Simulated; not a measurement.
# C2O2N2PH9, a composed functional: a self-consistent calculation at fixed positions

Program: an electronic-structure code (development build), plane waves with its own PAW datasets. The system is an isolated atom, molecule or cluster in a periodic box.

## Input

Lengths are in Å, energies in eV and positions fractional. Keys for the starting density, mixing and convergence are left out.

```yaml
crystal:
  lattice:
    - [14.873599, 0.0, 0.0]
    - [0.0, 15.896939, 0.0]
    - [0.0, 0.0, 14.470402]
  atoms:
    - { symbol: C, position: [0.565521046, 0.454816681, 0.465691644] }
    - { symbol: O, position: [0.543053385, 0.428235123, 0.559420875] }
    - { symbol: O, position: [0.63573436, 0.398187033, 0.430264847] }
    - { symbol: "N", position: [0.595747757, 0.538613107, 0.468820745] }
    - { symbol: P, position: [0.512202306, 0.612177527, 0.439650175] }
    - { symbol: C, position: [0.432702882, 0.581677488, 0.523412338] }
    - { symbol: "N", position: [0.464211257, 0.60037663, 0.619303304] }
    - { symbol: H, position: [0.503726853, 0.447179295, 0.424007028] }
    - { symbol: H, position: [0.519731643, 0.371303948, 0.551841337] }
    - { symbol: H, position: [0.601176586, 0.340816606, 0.428594024] }
    - { symbol: H, position: [0.615565802, 0.554261494, 0.527221445] }
    - { symbol: H, position: [0.472995056, 0.567899949, 0.374415359] }
    - { symbol: H, position: [0.36426564, 0.619903861, 0.522812257] }
    - { symbol: H, position: [0.420652592, 0.515550565, 0.516380585] }
    - { symbol: H, position: [0.519219883, 0.566261834, 0.625584641] }
    - { symbol: H, position: [0.486078105, 0.659183394, 0.624263324] }
kpoints:
  mp_grid: { grid: [1, 1, 1], shift: [0.0, 0.0, 0.0] }
magnetization:
  spin_polarized: false
scf:
  occupations: { method: fermi_dirac, width: 0.0305 }
  lower_state_search: "off"
hamiltonian:
  pseudopotentials: { kind: paw }
  xc: { exchange: r2scan, correlation: pbesol }
basis:
  ecutwfc: 500
```

## Result

- Free energy: -3322.1751 eV per cell, -207.6359 eV per atom (its zero depends on the PAW datasets)
- Energy extrapolated to zero smearing: -3322.1751 eV per cell
- Valence electrons: 44
- k-points at the start of the run: 1
- Spin: not polarised

Electrons near each atom are the smooth valence density's integral over a sphere (radii in Å: C 1.06, O 0.95, N 1.02, P 1.39, H 0.66). The spheres may overlap, only waves up to 11 Å⁻¹ are summed, and the values aren't ionic charges.

| Atom | Electrons |
|---|---|
| C 1 | 4.92 |
| O 2 | 5.97 |
| O 3 | 5.87 |
| N 4 | 5.62 |
| P 5 | 5.67 |
| C 6 | 4.61 |
| N 7 | 5.52 |
| H 8 | 0.90 |
| H 9 | 1.04 |
| H 10 | 0.89 |
| H 11 | 1.15 |
| H 12 | 0.86 |
| H 13 | 0.78 |
| H 14 | 0.92 |
| H 15 | 1.05 |
| H 16 | 1.03 |

Long-wave Fourier components of the smooth valence density, as its integral over the cell times exp(-iG·r), in electrons:

| h k l | d, Å | Re | Im |
|---|---|---|---|
| 0 1 0 | 15.897 | -36.9 | 2.89 |
| 1 0 0 | 14.874 | -38.2 | 8.20 |
| 0 0 1 | 14.470 | -39.0 | 0.56 |
| 1 1 0 | 10.861 | 37.3 | -10.7 |
| 1 -1 0 | 10.861 | 26.7 | -3.56 |
| 0 1 1 | 10.701 | 30.2 | -2.35 |
| 0 1 -1 | 10.701 | 35.4 | -1.48 |
| 1 0 1 | 10.372 | 37.2 | -9.21 |
| 1 0 -1 | 10.372 | 30.1 | -6.21 |
| 1 1 1 | 8.686 | -33.9 | 10.1 |
| 1 1 -1 | 8.686 | -32.1 | 8.32 |
| 1 -1 1 | 8.686 | -28.4 | 5.71 |
| 1 -1 -1 | 8.686 | -18.9 | 2.74 |
| 0 2 0 | 7.949 | 19.6 | -3.73 |

This state isn't known to be the ground state.
